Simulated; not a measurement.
# Au4Na2, PBE: a self-consistent calculation at fixed positions

Program: an electronic-structure code (development build), plane waves with its own PAW datasets. The cell is a crystal's, with a point defect. It was generated, and needn't be a real material.

## Input

Lengths are in Å, energies in eV and positions fractional. Keys for the starting density, mixing and convergence are left out.

```yaml
crystal:
  lattice:
    - [-0.058758, 3.748318, 3.904763]
    - [4.025689, -0.121267, 3.967272]
    - [3.978943, 3.764081, -0.074521]
  atoms:
    - { symbol: Au, position: [0.010557, 0.021912, 0.996793] }
    - { symbol: Na, position: [0.261112, 0.264385, 0.231944] }
    - { symbol: Na, position: [0.621092, 0.631865, 0.616512] }
    - { symbol: Au, position: [0.092195, 0.634352, 0.615198] }
    - { symbol: Au, position: [0.612837, 0.615478, 0.134012] }
    - { symbol: Au, position: [0.62246, 0.115331, 0.614817] }
kpoints:
  mp_grid: { grid: [4, 4, 4], shift: [0.5, 0.0, 0.0] }
magnetization:
  spin_polarized: false
scf:
  occupations: { method: fermi_dirac }
  lower_state_search: "off"
hamiltonian:
  pseudopotentials: { kind: paw }
  xc: pbe
basis:
  ecutwfc: 420
```

## Result

- Free energy: -55571.1015 eV per cell, -9261.8502 eV per atom (its zero depends on the PAW datasets)
- Energy extrapolated to zero smearing: -55571.0777 eV per cell
- Valence electrons: 94
- k-points at the start of the run: 32
- Spin: not polarised

Electrons near each atom are the smooth valence density's integral over a sphere (radii in Å: Au 1.40, Na 1.40). The spheres may overlap, only waves up to 11 Å⁻¹ are summed, and the values aren't ionic charges.

| Atom | Electrons |
|---|---|
| Au 1 | 17.65 |
| Na 2 | 8.27 |
| Na 3 | 8.62 |
| Au 4 | 17.83 |
| Au 5 | 17.82 |
| Au 6 | 17.83 |

Long-wave Fourier components of the smooth valence density, as its integral over the cell times exp(-iG·r), in electrons:

| h k l | d, Å | Re | Im |
|---|---|---|---|
| 0 1 0 | 4.637 | -0.83 | 7.40 |
| 0 0 1 | 4.563 | -2.26 | 6.63 |
| 1 0 0 | 4.536 | -0.56 | 8.83 |
| 1 1 1 | 4.446 | -6.70 | -25.9 |
| 0 1 1 | 4.031 | 5.25 | 5.03 |
| 1 1 0 | 3.971 | 5.38 | 5.14 |
| 1 0 1 | 3.814 | 4.46 | 5.32 |
| 1 0 -1 | 2.834 | 13.1 | -5.96 |
| 1 2 1 | 2.824 | 21.5 | -3.33 |
| 1 -1 0 | 2.808 | 13.3 | -0.86 |
| 0 1 -1 | 2.801 | 12.6 | -6.24 |
| 1 1 2 | 2.734 | 20.7 | 2.95 |
| 2 1 1 | 2.704 | 21.4 | -4.68 |
| 0 2 1 | 2.439 | 20.0 | 14.7 |

This state isn't known to be the ground state.
